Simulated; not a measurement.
# SbSn3, BLYP: a self-consistent calculation at fixed positions

Program: an electronic-structure code (development build), plane waves with its own PAW datasets. The cell is a known structure type with other elements put in, at an estimated volume, with no exact symmetry. It was generated, and needn't be a real material.

## Input

Lengths are in Å, energies in eV and positions fractional. Keys for the starting density, mixing and convergence are left out.

```yaml
crystal:
  lattice:
    - [4.63548768, -0.01626312, 0.03074743]
    - [-0.01626312, 4.64144243, -0.22037451]
    - [0.03074743, -0.22037451, 4.54873818]
  atoms:
    - { symbol: Sb, position: [0.068494, 0.033483, 0.007013] }
    - { symbol: Sn, position: [0.010105, 0.429263, 0.435051] }
    - { symbol: Sn, position: [0.590049, 0.000534, 0.487306] }
    - { symbol: Sn, position: [0.479221, 0.541212, 0.104137] }
kpoints:
  mp_grid: { grid: [4, 4, 4], shift: [0.0, 0.5, 0.0] }
magnetization:
  spin_polarized: false
scf:
  occupations: { method: fermi_dirac }
  lower_state_search: "off"
hamiltonian:
  pseudopotentials: { kind: paw }
  xc: blyp
basis:
  ecutwfc: 420
```

## Result

- Free energy: -24619.4087 eV per cell, -6154.8522 eV per atom (its zero depends on the PAW datasets)
- Energy extrapolated to zero smearing: -24619.3715 eV per cell
- Valence electrons: 57
- k-points at the start of the run: 32
- Spin: not polarised

Electrons near each atom are the smooth valence density's integral over a sphere (radii in Å: Sb 1.40, Sn 1.40). The spheres may overlap, only waves up to 11 Å⁻¹ are summed, and the values aren't ionic charges.

| Atom | Electrons |
|---|---|
| Sb 1 | 13.26 |
| Sn 2 | 12.51 |
| Sn 3 | 12.36 |
| Sn 4 | 12.43 |

Long-wave Fourier components of the smooth valence density, as its integral over the cell times exp(-iG·r), in electrons:

| h k l | d, Å | Re | Im |
|---|---|---|---|
| 1 0 0 | 4.635 | 1.57 | -1.18 |
| 0 1 0 | 4.625 | 1.98 | -4.34 |
| 0 0 1 | 4.533 | -0.44 | -12.1 |
| 0 1 -1 | 3.404 | 1.37 | -4.02 |
| 1 -1 0 | 3.284 | 2.33 | 10.2 |
| 1 1 0 | 3.264 | 0.84 | -5.35 |
| 1 0 1 | 3.262 | 0.35 | -7.01 |
| 1 0 -1 | 3.220 | 1.81 | -10.9 |
| 0 1 1 | 3.093 | 0.91 | 10.0 |
| 1 -1 1 | 2.763 | 29.6 | -8.42 |
| 1 1 -1 | 2.725 | 26.7 | -5.56 |
| 1 1 1 | 2.578 | 22.2 | -8.20 |
| 1 -1 -1 | 2.567 | 21.0 | -5.07 |
| 2 0 0 | 2.318 | 19.4 | -10.1 |

This state isn't known to be the ground state.
